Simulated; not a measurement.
# TbCu, PBE +U: a self-consistent calculation at fixed positions

Program: an electronic-structure code (development build), plane waves with its own PAW datasets. The cell is a known structure type with other elements put in, then strained and with its atoms displaced. It was generated, and needn't be a real material.

## Input

Lengths are in Å, energies in eV and positions fractional. Keys for the starting density, mixing and convergence are left out.

```yaml
crystal:
  lattice:
    - [0.027235, 2.713744, 2.688357]
    - [2.660083, 0.003351, 2.712241]
    - [2.622879, 2.700424, 0.040554]
  atoms:
    - { symbol: Tb, position: [0.983804, 0.02574, 0.978672], spin: 6.0 }
    - { symbol: Cu, position: [0.474153, 0.50629, 0.564936], spin: 1.0 }
kpoints:
  mp_grid: { grid: [6, 6, 6], shift: [0.5, 0.5, 0.5] }
magnetization:
  spin_polarized: true
scf:
  occupations: { method: gaussian, width: 0.0166 }
hamiltonian:
  pseudopotentials: { kind: paw }
  xc: pbe
  hubbard:
    projectors: all-electron-ortho-atomic
    sites:
      - { species: Cu, l: d, u_eff: 6.06 }
      - { species: Tb, l: f, u_eff: 5.85 }
basis:
  ecutwfc: 420
```

## Result

- Free energy: -16566.7929 eV per cell, -8283.3965 eV per atom (its zero depends on the PAW datasets)
- Energy extrapolated to zero smearing: -16566.7928 eV per cell
- Valence electrons: 38
- k-points at the start of the run: 108
- Spin: collinear
- Total spin moment of the cell: about 6.8 μB

Electrons near each atom are the smooth valence density's integral over a sphere (radii in Å: Tb 1.40, Cu 1.40). The spheres may overlap, only waves up to 11 Å⁻¹ are summed, and the values aren't ionic charges. The spin moments are the program's own, from other spheres that don't overlap.

| Atom | Electrons | Spin moment, μB |
|---|---|---|
| Tb 1 | 16.94 | 6.10 |
| Cu 2 | 18.99 | 0.08 |

Long-wave Fourier components of the smooth valence density, as its integral over the cell times exp(-iG·r), in electrons:

| h k l | d, Å | Re | Im |
|---|---|---|---|
| 1 1 1 | 3.111 | -2.49 | 5.06 |
| 0 1 0 | 3.106 | -3.22 | -1.31 |
| 1 0 0 | 3.068 | -2.97 | -1.20 |
| 0 0 1 | 3.048 | -1.99 | 7.41 |
| 1 0 1 | 2.705 | 23.7 | -0.94 |
| 1 1 0 | 2.679 | 24.1 | 1.07 |
| 0 1 1 | 2.627 | 22.5 | -6.21 |
| 2 1 1 | 1.910 | 17.9 | -0.10 |
| 1 2 1 | 1.899 | 17.4 | -4.10 |
| 0 1 -1 | 1.898 | 16.9 | 1.87 |
| 1 -1 0 | 1.888 | 17.4 | 4.00 |
| 1 1 2 | 1.881 | 15.1 | -5.47 |
| 1 0 -1 | 1.853 | 15.8 | 5.55 |
| 2 1 2 | 1.630 | -2.92 | 6.43 |

This state isn't known to be the ground state. An open f shell has many self-consistent states, and a run often ends in a higher one.
